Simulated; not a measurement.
# Sr2O6NH3, PBE: a self-consistent calculation at fixed positions

Program: an electronic-structure code (development build), plane waves with its own PAW datasets. The cell is a slab in vacuum. It was generated, and needn't be a real material.

## Input

Lengths are in Å, energies in eV and positions fractional. Keys for the starting density, mixing and convergence are left out.

```yaml
crystal:
  lattice:
    - [3.567039, 0.0, 0.0]
    - [-0.055609, 6.486045, 0.0]
    - [0.0, 0.0, 18.06839]
  atoms:
    - { symbol: Sr, position: [0.995161, 0.068327, 0.239423] }
    - { symbol: Sr, position: [0.97405, 0.559896, 0.131262] }
    - { symbol: O, position: [0.975819, 0.157845, 0.092309] }
    - { symbol: O, position: [0.012694, 0.676266, 0.285487] }
    - { symbol: O, position: [0.013612, 0.876004, 0.02793] }
    - { symbol: "N", position: [0.99415, 0.04842, 0.03425] }
    - { symbol: O, position: [0.517438, 0.498243, 0.028193] }
    - { symbol: O, position: [0.511239, 0.349953, 0.201058] }
    - { symbol: O, position: [0.516562, 0.850895, 0.174045] }
    - { symbol: H, position: [0.511678, 0.354012, 0.026541] }
    - { symbol: H, position: [0.468757, 0.434058, 0.25066] }
    - { symbol: H, position: [0.485383, 0.917251, 0.122959] }
kpoints:
  mp_grid: { grid: [5, 3, 1], shift: [0.0, 0.5, 0.0] }
magnetization:
  spin_polarized: false
scf:
  occupations: { method: fermi_dirac }
  lower_state_search: "off"
hamiltonian:
  pseudopotentials: { kind: paw }
  xc: pbe
basis:
  ecutwfc: 420
```

## Result

- Free energy: -10922.0576 eV per cell, -910.1715 eV per atom (its zero depends on the PAW datasets)
- Energy extrapolated to zero smearing: -10921.8799 eV per cell
- Valence electrons: 64
- k-points at the start of the run: 8
- Spin: not polarised

Electrons near each atom are the smooth valence density's integral over a sphere (radii in Å: Sr 1.40, O 0.95, N 1.02, H 0.66). The spheres may overlap, only waves up to 11 Å⁻¹ are summed, and the values aren't ionic charges.

| Atom | Electrons |
|---|---|
| Sr 1 | 8.03 |
| Sr 2 | 8.07 |
| O 3 | 5.91 |
| O 4 | 5.29 |
| O 5 | 6.18 |
| N 6 | 6.43 |
| O 7 | 5.75 |
| O 8 | 5.75 |
| O 9 | 5.75 |
| H 10 | 1.15 |
| H 11 | 0.85 |
| H 12 | 0.94 |

Long-wave Fourier components of the smooth valence density, as its integral over the cell times exp(-iG·r), in electrons:

| h k l | d, Å | Re | Im |
|---|---|---|---|
| 0 0 1 | 18.068 | 33.7 | -41.8 |
| 0 0 2 | 9.034 | -5.49 | -28.2 |
| 0 1 0 | 6.486 | 1.85 | 2.22 |
| 0 1 1 | 6.105 | 2.74 | -1.33 |
| 0 1 -1 | 6.105 | 0.02 | 0.28 |
| 0 0 3 | 6.023 | -2.12 | -2.26 |
| 0 1 2 | 5.269 | -1.94 | -0.69 |
| 0 1 -2 | 5.269 | 2.52 | -0.05 |
| 0 0 4 | 4.517 | 10.9 | -4.93 |
| 0 1 3 | 4.413 | 1.07 | 4.51 |
| 0 1 -3 | 4.413 | 1.99 | 1.68 |
| 0 1 4 | 3.707 | 6.73 | -1.48 |
| 0 1 -4 | 3.707 | 2.87 | -0.01 |
| 0 0 5 | 3.614 | 6.11 | -11.6 |

This state isn't known to be the ground state.
